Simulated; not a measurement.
# Zn2Fe4O8, a composed functional: a self-consistent calculation at fixed positions

Program: an electronic-structure code (development build), plane waves with its own PAW datasets. The cell is strained, with displaced atoms. It was generated, and needn't be a real material.

## Input

Lengths are in Å, energies in eV and positions fractional. Keys for the starting density, mixing and convergence are left out.

```yaml
crystal:
  lattice:
    - [-0.025134, 4.141047, 4.178871]
    - [4.171261, -0.106166, 4.259903]
    - [4.215291, 4.266108, -0.150196]
  atoms:
    - { symbol: Zn, position: [0.11239, 0.118849, 0.171201] }
    - { symbol: Zn, position: [0.888528, 0.820191, 0.894677] }
    - { symbol: Fe, position: [0.456763, 0.464595, 0.571523] }
    - { symbol: Fe, position: [0.917797, 0.531261, 0.549277] }
    - { symbol: Fe, position: [0.485176, 0.510777, 0.038492] }
    - { symbol: Fe, position: [0.513066, 0.025624, 0.465787] }
    - { symbol: O, position: [0.264334, 0.262292, 0.243491] }
    - { symbol: O, position: [0.331673, 0.733365, 0.733432] }
    - { symbol: O, position: [0.260828, 0.275051, 0.738448] }
    - { symbol: O, position: [0.726174, 0.268299, 0.707195] }
    - { symbol: O, position: [0.69981, 0.239938, 0.295792] }
    - { symbol: O, position: [0.682481, 0.790702, 0.721865] }
    - { symbol: O, position: [0.218561, 0.758087, 0.246803] }
    - { symbol: O, position: [0.706902, 0.725986, 0.324809] }
kpoints:
  mp_grid: { grid: [4, 4, 4], shift: [0.0, 0.5, 0.0] }
magnetization:
  spin_polarized: false
scf:
  occupations: { method: gaussian, width: 0.1472 }
  lower_state_search: "off"
hamiltonian:
  pseudopotentials: { kind: paw }
  xc: { exchange: { b88: 0.31, slater: 0.69 }, correlation: lda }
basis:
  ecutwfc: 420
```

## Result

- Free energy: -28848.9225 eV per cell, -2060.6373 eV per atom (its zero depends on the PAW datasets)
- Energy extrapolated to zero smearing: -28848.8241 eV per cell
- Valence electrons: 136
- k-points at the start of the run: 32
- Spin: not polarised

Electrons near each atom are the smooth valence density's integral over a sphere (radii in Å: Zn 1.40, Fe 1.40, O 0.95). The spheres may overlap, only waves up to 11 Å⁻¹ are summed, and the values aren't ionic charges.

| Atom | Electrons |
|---|---|
| Zn 1 | 12.21 |
| Zn 2 | 11.11 |
| Fe 3 | 17.23 |
| Fe 4 | 16.22 |
| Fe 5 | 15.91 |
| Fe 6 | 16.94 |
| O 7 | 5.66 |
| O 8 | 5.61 |
| O 9 | 5.69 |
| O 10 | 5.62 |
| O 11 | 5.72 |
| O 12 | 5.69 |
| O 13 | 5.62 |
| O 14 | 5.64 |

Long-wave Fourier components of the smooth valence density, as the integral over the cell of the density times exp(-iG·r), in electrons:

| h k l | d, Å | Re | Im |
|---|---|---|---|
| 0 0 1 | 5.030 | -19.8 | 1.65 |
| 0 1 0 | 4.961 | -16.6 | 0.54 |
| 1 0 0 | 4.840 | -21.7 | 2.62 |
| 1 1 1 | 4.802 | 14.1 | -3.52 |
| 1 1 0 | 4.289 | -1.97 | 5.17 |
| 1 0 1 | 4.252 | 0.88 | -10.2 |
| 0 1 1 | 4.205 | -5.91 | -6.72 |
| 0 1 -1 | 3.105 | 14.6 | 16.9 |
| 1 0 -1 | 3.027 | 19.7 | -6.25 |
| 1 1 2 | 2.996 | -17.5 | -6.82 |
| 1 -1 0 | 2.984 | 18.8 | -6.25 |
| 1 2 1 | 2.979 | -15.4 | 5.32 |
| 2 1 1 | 2.941 | -20.5 | 9.27 |
| 1 1 -1 | 2.632 | 29.8 | 1.29 |

This state isn't known to be the ground state. Spin polarisation was switched off, and a magnetic state may lie much lower.
